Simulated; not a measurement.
# Cl, PBE: a self-consistent calculation at fixed positions

Program: an electronic-structure code (development build), plane waves with its own PAW datasets. The system is an isolated atom, molecule or cluster in a periodic box.

## Input

Lengths are in Å, energies in eV and positions fractional. Keys for the starting density, mixing and convergence are left out.

```yaml
crystal:
  lattice:
    - [6.109768, 0.0, 0.0]
    - [0.0, 6.514979, 0.0]
    - [0.0, 0.0, 6.316235]
  atoms:
    - { symbol: Cl, position: [0.138474, 0.4889, 0.654035] }
kpoints:
  mp_grid: { grid: [1, 1, 1], shift: [0.0, 0.0, 0.0] }
magnetization:
  spin_polarized: false
scf:
  occupations: { method: fermi_dirac }
  lower_state_search: "off"
hamiltonian:
  pseudopotentials: { kind: paw }
  xc: pbe
basis:
  ecutwfc: 420
```

## Result

- Free energy: -1077.9244 eV per cell, -1077.9244 eV per atom (its zero depends on the PAW datasets)
- Energy extrapolated to zero smearing: -1077.7893 eV per cell
- Valence electrons: 7
- k-points at the start of the run: 1
- Spin: not polarised

Electrons near each atom are the smooth valence density's integral over a sphere (radii in Å: Cl 1.28). The spheres may overlap, only waves up to 11 Å⁻¹ are summed, and the values aren't ionic charges.

| Atom | Electrons |
|---|---|
| Cl 1 | 5.82 |

Long-wave Fourier components of the smooth valence density, as its integral over the cell times exp(-iG·r), in electrons:

| h k l | d, Å | Re | Im |
|---|---|---|---|
| 0 1 0 | 6.515 | -5.96 | -0.42 |
| 0 0 1 | 6.316 | -3.35 | 4.87 |
| 1 0 0 | 6.110 | 3.77 | -4.47 |
| 0 1 1 | 4.535 | 3.15 | -3.96 |
| 0 1 -1 | 4.535 | 2.58 | 4.36 |
| 1 1 0 | 4.457 | -3.49 | 3.59 |
| 1 -1 0 | 4.457 | -2.96 | 4.04 |
| 1 0 1 | 4.391 | 1.31 | 4.79 |
| 1 0 -1 | 4.391 | -4.94 | -0.48 |
| 1 1 1 | 3.641 | -0.83 | -4.18 |
| 1 1 -1 | 3.641 | 4.20 | 0.71 |
| 1 -1 1 | 3.641 | -1.41 | -4.02 |
| 1 -1 -1 | 3.641 | 4.26 | 0.12 |
| 0 2 0 | 3.257 | 3.73 | 0.52 |

This state isn't known to be the ground state.
